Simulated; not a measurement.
# Ba4Ca2Mo2O12, r2SCAN: a self-consistent calculation at fixed positions

Program: an electronic-structure code (development build), plane waves with its own PAW datasets. The cell is disordered. It was generated, and needn't be a real material.

## Input

Lengths are in Å, energies in eV and positions fractional. Keys for the starting density, mixing and convergence are left out.

```yaml
crystal:
  lattice:
    - [7.163951, -0.470804, 0.153679]
    - [1.777474, 5.684864, 1.09369]
    - [-1.868558, 0.008409, 7.398076]
  atoms:
    - { symbol: Ba, position: [0.606334, 0.452844, 0.656862] }
    - { symbol: Ba, position: [0.913237, 0.788688, 0.485939] }
    - { symbol: Ba, position: [0.766142, 0.839565, 0.976352] }
    - { symbol: Ba, position: [0.317048, 0.01015, 0.638769] }
    - { symbol: Ca, position: [0.434458, 0.209522, 0.186987] }
    - { symbol: Ca, position: [0.224232, 0.685752, 0.233629] }
    - { symbol: Mo, position: [0.238593, 0.455762, 0.813777] }
    - { symbol: Mo, position: [0.077029, 0.133233, 0.959827] }
    - { symbol: O, position: [0.535667, 0.83672, 0.432637] }
    - { symbol: O, position: [0.171281, 0.078785, 0.262468] }
    - { symbol: O, position: [0.49661, 0.58, 0.940372] }
    - { symbol: O, position: [0.089838, 0.333989, 0.328613] }
    - { symbol: O, position: [0.598917, 0.095251, 0.498792] }
    - { symbol: O, position: [0.913359, 0.114574, 0.680334] }
    - { symbol: O, position: [0.973596, 0.361229, 0.625067] }
    - { symbol: O, position: [0.886022, 0.323367, 0.401411] }
    - { symbol: O, position: [0.862651, 0.410091, 0.125219] }
    - { symbol: O, position: [0.571968, 0.612657, 0.318184] }
    - { symbol: O, position: [0.070942, 0.803026, 0.841831] }
    - { symbol: O, position: [0.303726, 0.790111, 0.958986] }
kpoints:
  mp_grid: { grid: [3, 3, 3], shift: [0.5, 0.0, 0.5] }
magnetization:
  spin_polarized: false
scf:
  occupations: { method: fermi_dirac }
  lower_state_search: "off"
hamiltonian:
  pseudopotentials: { kind: paw }
  xc: r2scan
basis:
  ecutwfc: 500
```

## Result

- Free energy: -44236.4685 eV per cell, -2211.8234 eV per atom (its zero depends on the PAW datasets)
- Energy extrapolated to zero smearing: -44236.2728 eV per cell
- Valence electrons: 160
- k-points at the start of the run: 14
- Spin: not polarised

Electrons near each atom are the smooth valence density's integral over a sphere (radii in Å: Ba 1.40, Ca 1.40, Mo 1.40, O 0.95). The spheres may overlap, only waves up to 11 Å⁻¹ are summed, and the values aren't ionic charges.

| Atom | Electrons |
|---|---|
| Ba 1 | 7.53 |
| Ba 2 | 7.47 |
| Ba 3 | 7.43 |
| Ba 4 | 7.50 |
| Ca 5 | 8.53 |
| Ca 6 | 8.60 |
| Mo 7 | 12.58 |
| Mo 8 | 12.50 |
| O 9 | 5.57 |
| O 10 | 5.60 |
| O 11 | 5.56 |
| O 12 | 5.47 |
| O 13 | 5.61 |
| O 14 | 5.57 |
| O 15 | 5.56 |
| O 16 | 5.37 |
| O 17 | 5.41 |
| O 18 | 5.54 |
| O 19 | 5.64 |
| O 20 | 5.59 |

Long-wave Fourier components of the smooth valence density, as its integral over the cell times exp(-iG·r), in electrons:

| h k l | d, Å | Re | Im |
|---|---|---|---|
| 0 0 1 | 7.335 | 1.77 | 3.08 |
| 1 0 0 | 6.746 | 11.2 | -17.2 |
| 0 1 0 | 5.805 | -1.80 | -6.83 |
| 1 0 -1 | 5.755 | 3.35 | -25.5 |
| 1 1 0 | 5.128 | 4.70 | -17.8 |
| 0 1 1 | 4.970 | -2.97 | 5.14 |
| 1 0 1 | 4.431 | 7.02 | -11.1 |
| 1 1 -1 | 4.302 | 20.5 | -7.51 |
| 0 1 -1 | 4.224 | -2.73 | 5.60 |
| 1 1 1 | 4.109 | 1.29 | 10.8 |
| 1 -1 0 | 3.914 | 4.57 | 11.7 |
| 1 -1 -1 | 3.901 | 21.5 | -6.11 |
| 0 0 2 | 3.667 | -0.81 | 11.9 |
| 1 0 -2 | 3.638 | -11.4 | 18.0 |

This state isn't known to be the ground state.
